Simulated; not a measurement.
# SSe3Cu6K2, r2SCAN: a self-consistent calculation at fixed positions

Program: an electronic-structure code (development build), plane waves with its own PAW datasets. The cell is a crystal's, with a point defect. It was generated, and needn't be a real material.

## Input

Lengths are in Å, energies in eV and positions fractional. Keys for the starting density, mixing and convergence are left out.

```yaml
crystal:
  lattice:
    - [-0.024775, 3.927615, 0.032956]
    - [7.782988, -2.010683, 0.004992]
    - [3.247254, -0.081687, -7.238418]
  atoms:
    - { symbol: S, position: [0.170056, 0.378692, 0.33119] }
    - { symbol: Se, position: [0.798586, 0.625931, 0.660635] }
    - { symbol: Se, position: [0.545169, 0.060357, 0.766404] }
    - { symbol: Se, position: [0.465994, 0.987911, 0.255756] }
    - { symbol: Cu, position: [0.075296, 0.101032, 0.617095] }
    - { symbol: Cu, position: [0.941872, 0.880136, 0.400337] }
    - { symbol: Cu, position: [0.353658, 0.624628, 0.430529] }
    - { symbol: Cu, position: [0.659623, 0.385335, 0.572412] }
    - { symbol: Cu, position: [0.371196, 0.816304, 0.652707] }
    - { symbol: Cu, position: [0.58395, 0.162832, 0.382489] }
    - { symbol: K, position: [0.175254, 0.279065, 0.927613] }
    - { symbol: K, position: [0.89077, 0.759739, 0.040632] }
kpoints:
  mp_grid: { grid: [5, 3, 3], shift: [0.5, 0.5, 0.5] }
magnetization:
  spin_polarized: false
scf:
  occupations: { method: fermi_dirac, width: 0.0117 }
  lower_state_search: "off"
hamiltonian:
  pseudopotentials: { kind: paw }
  xc: r2scan
basis:
  ecutwfc: 500
```

## Result

- Free energy: -60216.5651 eV per cell, -5018.0471 eV per atom (its zero depends on the PAW datasets)
- Energy extrapolated to zero smearing: -60216.5651 eV per cell
- Valence electrons: 186
- k-points at the start of the run: 23
- Spin: not polarised

Electrons near each atom are the smooth valence density's integral over a sphere (radii in Å: S 1.32, Se 1.40, Cu 1.40, K 1.40). The spheres may overlap, only waves up to 11 Å⁻¹ are summed, and the values aren't ionic charges.

| Atom | Electrons |
|---|---|
| S 1 | 5.37 |
| Se 2 | 15.45 |
| Se 3 | 15.45 |
| Se 4 | 15.79 |
| Cu 5 | 18.96 |
| Cu 6 | 19.13 |
| Cu 7 | 18.58 |
| Cu 8 | 18.72 |
| Cu 9 | 18.68 |
| Cu 10 | 19.09 |
| K 11 | 7.90 |
| K 12 | 7.84 |

Long-wave Fourier components of the smooth valence density, as its integral over the cell times exp(-iG·r), in electrons:

| h k l | d, Å | Re | Im |
|---|---|---|---|
| 0 0 1 | 7.247 | -78.9 | 13.8 |
| 0 1 0 | 7.099 | 31.4 | 6.20 |
| 0 1 1 | 6.583 | -0.32 | -10.9 |
| 0 1 -1 | 4.276 | -2.50 | 1.21 |
| 0 1 2 | 3.941 | -20.9 | 8.94 |
| 0 2 1 | 3.869 | 4.93 | 3.90 |
| 1 -1 0 | 3.789 | -12.1 | -16.7 |
| 1 0 0 | 3.781 | -25.2 | 3.57 |
| 0 0 2 | 3.623 | -0.36 | -3.10 |
| 0 2 0 | 3.549 | -0.14 | -14.1 |
| 1 -1 -1 | 3.545 | -4.54 | 4.33 |
| 1 0 1 | 3.486 | 9.78 | -1.12 |
| 0 2 2 | 3.292 | -16.6 | 7.95 |
| 1 0 -1 | 3.232 | 15.7 | -7.50 |

This state isn't known to be the ground state.
